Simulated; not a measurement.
# Ge2BLi4, r2SCAN: a self-consistent calculation at fixed positions

Program: an electronic-structure code (development build), plane waves with its own PAW datasets. The cell is strained, with displaced atoms. It was generated, and needn't be a real material.

## Input

Lengths are in Å, energies in eV and positions fractional. Keys for the starting density, mixing and convergence are left out.

```yaml
crystal:
  lattice:
    - [4.56808, -0.006241, -0.012969]
    - [-2.289446, 3.881387, -0.008741]
    - [-2.303597, 1.271806, 6.198284]
  atoms:
    - { symbol: Ge, position: [0.40854, 0.586052, 0.212087] }
    - { symbol: Ge, position: [0.273639, 0.741888, 0.799737] }
    - { symbol: B, position: [0.112604, 0.870962, 0.373844] }
    - { symbol: Li, position: [0.840522, 0.156196, 0.515698] }
    - { symbol: Li, position: [0.710776, 0.306368, 0.098476] }
    - { symbol: Li, position: [0.996717, 0.004426, 0.98727] }
    - { symbol: Li, position: [0.526087, 0.465831, 0.616664] }
kpoints:
  mp_grid: { grid: [5, 5, 3], shift: [0.0, 0.0, 0.0] }
magnetization:
  spin_polarized: false
scf:
  occupations: { method: cold, width: 0.0123 }
  lower_state_search: "off"
hamiltonian:
  pseudopotentials: { kind: paw }
  xc: r2scan
basis:
  ecutwfc: 500
```

## Result

- Free energy: -9581.7084 eV per cell, -1368.8155 eV per atom (its zero depends on the PAW datasets)
- Energy extrapolated to zero smearing: -9581.7084 eV per cell
- Valence electrons: 43
- k-points at the start of the run: 38
- Spin: not polarised

Electrons near each atom are the smooth valence density's integral over a sphere (radii in Å: Ge 1.40, B 1.15, Li 1.40). The spheres may overlap, only waves up to 11 Å⁻¹ are summed, and the values aren't ionic charges.

| Atom | Electrons |
|---|---|
| Ge 1 | 12.83 |
| Ge 2 | 12.83 |
| B 3 | 2.18 |
| Li 4 | 2.56 |
| Li 5 | 2.67 |
| Li 6 | 2.72 |
| Li 7 | 2.68 |

Long-wave Fourier components of the smooth valence density, as its integral over the cell times exp(-iG·r), in electrons:

| h k l | d, Å | Re | Im |
|---|---|---|---|
| 0 0 1 | 6.197 | 5.33 | -1.25 |
| 1 -1 -1 | 3.856 | -7.99 | 14.7 |
| 1 0 0 | 3.839 | -8.76 | -13.8 |
| 0 1 0 | 3.802 | -8.17 | 13.7 |
| 1 0 -1 | 3.632 | -5.85 | -9.60 |
| 1 -1 0 | 3.627 | -4.21 | 10.0 |
| 0 1 1 | 3.569 | -5.84 | 10.9 |
| 0 0 2 | 3.098 | -12.4 | -0.95 |
| 1 -1 -2 | 3.007 | 1.91 | -0.66 |
| 0 1 -1 | 2.989 | 3.17 | -2.53 |
| 1 0 1 | 2.988 | 2.87 | 1.24 |
| 1 0 -2 | 2.713 | 4.36 | 8.02 |
| 1 -1 1 | 2.703 | 3.40 | -8.99 |
| 0 1 2 | 2.673 | 3.47 | -7.13 |

This state isn't known to be the ground state.
